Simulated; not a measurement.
# AuAl2CaB6, r2SCAN: a self-consistent calculation at fixed positions

Program: an electronic-structure code (development build), plane waves with its own PAW datasets. The cell is a stack of two films. It was generated, and needn't be a real material.

## Input

Lengths are in Å, energies in eV and positions fractional. Keys for the starting density, mixing and convergence are left out.

```yaml
crystal:
  lattice:
    - [4.227784, 0.003271, 0.012104]
    - [-0.004626, -5.944825, 0.006587]
    - [0.016259, -0.006256, 5.65655]
  atoms:
    - { symbol: Au, position: [0.942082, 0.214049, 0.211624] }
    - { symbol: Al, position: [0.405364, 0.452881, 0.189984] }
    - { symbol: Al, position: [0.403793, 0.993684, 0.215797] }
    - { symbol: Ca, position: [0.649747, 0.739823, 0.937018] }
    - { symbol: B, position: [0.178887, 0.122386, 0.767828] }
    - { symbol: B, position: [0.166859, 0.876678, 0.565519] }
    - { symbol: B, position: [0.136531, 0.588868, 0.567085] }
    - { symbol: B, position: [0.164153, 0.432037, 0.795708] }
    - { symbol: B, position: [0.851514, 0.224573, 0.875268] }
    - { symbol: B, position: [0.442363, 0.212024, 0.921354] }
kpoints:
  mp_grid: { grid: [4, 3, 3], shift: [0.0, 0.5, 0.0] }
magnetization:
  spin_polarized: false
scf:
  occupations: { method: fermi_dirac }
  lower_state_search: "off"
hamiltonian:
  pseudopotentials: { kind: paw }
  xc: r2scan
basis:
  ecutwfc: 500
```

## Result

- Free energy: -16997.1004 eV per cell, -1699.7100 eV per atom (its zero depends on the PAW datasets)
- Energy extrapolated to zero smearing: -16997.0435 eV per cell
- Valence electrons: 53
- k-points at the start of the run: 19
- Spin: not polarised

Electrons near each atom are the smooth valence density's integral over a sphere (radii in Å: Au 1.40, Al 1.40, Ca 1.40, B 1.15). The spheres may overlap, only waves up to 11 Å⁻¹ are summed, and the values aren't ionic charges.

| Atom | Electrons |
|---|---|
| Au 1 | 18.31 |
| Al 2 | 2.45 |
| Al 3 | 2.53 |
| Ca 4 | 8.65 |
| B 5 | 3.44 |
| B 6 | 2.69 |
| B 7 | 2.88 |
| B 8 | 3.16 |
| B 9 | 3.43 |
| B 10 | 3.52 |

Long-wave Fourier components of the smooth valence density, as its integral over the cell times exp(-iG·r), in electrons:

| h k l | d, Å | Re | Im |
|---|---|---|---|
| 0 1 0 | 5.945 | 3.42 | -13.0 |
| 0 0 1 | 5.657 | 12.8 | -6.80 |
| 1 0 0 | 4.228 | 10.9 | 3.51 |
| 0 1 1 | 4.102 | -12.3 | -6.28 |
| 0 1 -1 | 4.093 | 13.8 | 0.54 |
| 1 -1 0 | 3.448 | 1.93 | 15.6 |
| 1 1 0 | 3.443 | 2.29 | -13.4 |
| 1 0 1 | 3.396 | 1.95 | -2.02 |
| 1 0 -1 | 3.377 | -7.88 | 17.2 |
| 0 2 0 | 2.972 | -16.0 | -6.93 |
| 1 1 1 | 2.949 | -11.5 | -14.0 |
| 1 -1 1 | 2.949 | 14.4 | 9.20 |
| 1 -1 -1 | 2.940 | -4.37 | 2.98 |
| 1 1 -1 | 2.933 | 4.43 | 2.62 |

This state isn't known to be the ground state.
